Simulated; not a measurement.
# K6Si3F18, r2SCAN: a self-consistent calculation at fixed positions

Program: an electronic-structure code (development build), plane waves with its own PAW datasets. The cell is a slab in vacuum. It was generated, and needn't be a real material.

## Input

Lengths are in Å, energies in eV and positions fractional. Keys for the starting density, mixing and convergence are left out.

```yaml
crystal:
  lattice:
    - [5.644871, 0.0, 0.0]
    - [-2.802964, 4.724705, 0.0]
    - [0.0, 0.0, 28.63778375]
  atoms:
    - { symbol: K, position: [0.495185, 0.522354, 0.37870792] }
    - { symbol: K, position: [0.825, 0.130403, 0.53845893] }
    - { symbol: K, position: [0.170541, 0.74771, 0.70318932] }
    - { symbol: K, position: [0.852076, 0.167804, 0.29681068] }
    - { symbol: K, position: [0.150712, 0.799029, 0.46319034] }
    - { symbol: K, position: [0.485605, 0.461492, 0.61642482] }
    - { symbol: Si, position: [0.171707, 0.826264, 0.33417259] }
    - { symbol: Si, position: [0.516199, 0.44891, 0.50634463] }
    - { symbol: Si, position: [0.815837, 0.102056, 0.66146839] }
    - { symbol: F, position: [0.991851, 0.949122, 0.37677961] }
    - { symbol: F, position: [0.38706, 0.582978, 0.53130295] }
    - { symbol: F, position: [0.71018, 0.255251, 0.69139778] }
    - { symbol: F, position: [0.421997, 0.92368, 0.3694999] }
    - { symbol: F, position: [0.79581, 0.618508, 0.538439] }
    - { symbol: F, position: [0.093825, 0.23977, 0.69610974] }
    - { symbol: F, position: [0.318236, 0.700257, 0.30550963] }
    - { symbol: F, position: [0.623378, 0.325292, 0.46368114] }
    - { symbol: F, position: [0.946874, 0.970958, 0.63292419] }
    - { symbol: F, position: [0.884213, 0.678334, 0.30155753] }
    - { symbol: F, position: [0.189763, 0.316456, 0.46861982] }
    - { symbol: F, position: [0.562181, 0.986062, 0.62469028] }
    - { symbol: F, position: [0.321588, 0.08274, 0.30368098] }
    - { symbol: F, position: [0.640162, 0.768484, 0.46229429] }
    - { symbol: F, position: [0.964555, 0.405481, 0.63169844] }
    - { symbol: F, position: [0.053316, 0.56112, 0.37331664] }
    - { symbol: F, position: [0.391579, 0.215972, 0.53474267] }
    - { symbol: F, position: [0.667927, 0.832301, 0.69735376] }
kpoints:
  mp_grid: { grid: [4, 4, 1], shift: [0.5, 0.5, 0.0] }
magnetization:
  spin_polarized: false
scf:
  occupations: { method: fermi_dirac }
  lower_state_search: "off"
hamiltonian:
  pseudopotentials: { kind: paw }
  xc: r2scan
efield:
  axis: 3
  dipole_correction: true
basis:
  ecutwfc: 500
```

## Result

- Free energy: -25779.0875 eV per cell, -954.7810 eV per atom (its zero depends on the PAW datasets)
- Energy extrapolated to zero smearing: -25779.0875 eV per cell
- Valence electrons: 192
- k-points at the start of the run: 8
- Spin: not polarised

Electrons near each atom are the smooth valence density's integral over a sphere (radii in Å: K 1.40, Si 1.40, F 0.96). The spheres may overlap, only waves up to 11 Å⁻¹ are summed, and the values aren't ionic charges.

| Atom | Electrons |
|---|---|
| K 1 | 7.87 |
| K 2 | 7.85 |
| K 3 | 7.84 |
| K 4 | 7.82 |
| K 5 | 7.84 |
| K 6 | 7.85 |
| Si 7 | 9.90 |
| Si 8 | 10.69 |
| Si 9 | 10.90 |
| F 10 | 6.75 |
| F 11 | 7.00 |
| F 12 | 6.96 |
| F 13 | 6.93 |
| F 14 | 6.87 |
| F 15 | 6.87 |
| F 16 | 6.94 |
| F 17 | 6.84 |
| F 18 | 6.95 |
| F 19 | 6.83 |
| F 20 | 6.77 |
| F 21 | 6.89 |
| F 22 | 6.95 |
| F 23 | 6.75 |
| F 24 | 6.88 |
| F 25 | 6.86 |
| F 26 | 7.06 |
| F 27 | 6.87 |

Long-wave Fourier components of the smooth valence density, as its integral over the cell times exp(-iG·r), in electrons:

| h k l | d, Å | Re | Im |
|---|---|---|---|
| 0 0 1 | 28.638 | -128 | 0.12 |
| 0 0 2 | 14.319 | 6.25 | -0.51 |
| 0 0 3 | 9.546 | 47.6 | 0.51 |
| 0 0 4 | 7.159 | -7.06 | 0.32 |
| 0 0 5 | 5.728 | -45.0 | -0.91 |
| 1 0 0 | 4.855 | -0.58 | 3.00 |
| 1 -1 0 | 4.837 | 0.08 | 6.30 |
| 1 0 1 | 4.787 | -9.03 | -2.11 |
| 1 0 -1 | 4.787 | 23.2 | -2.82 |
| 0 0 6 | 4.773 | 39.7 | -0.18 |
| 1 -1 1 | 4.770 | -23.4 | 0.35 |
| 1 -1 -1 | 4.770 | 8.00 | -4.95 |
| 0 1 0 | 4.725 | 0.92 | 4.75 |
| 0 1 1 | 4.662 | 21.1 | -0.42 |

This state isn't known to be the ground state.
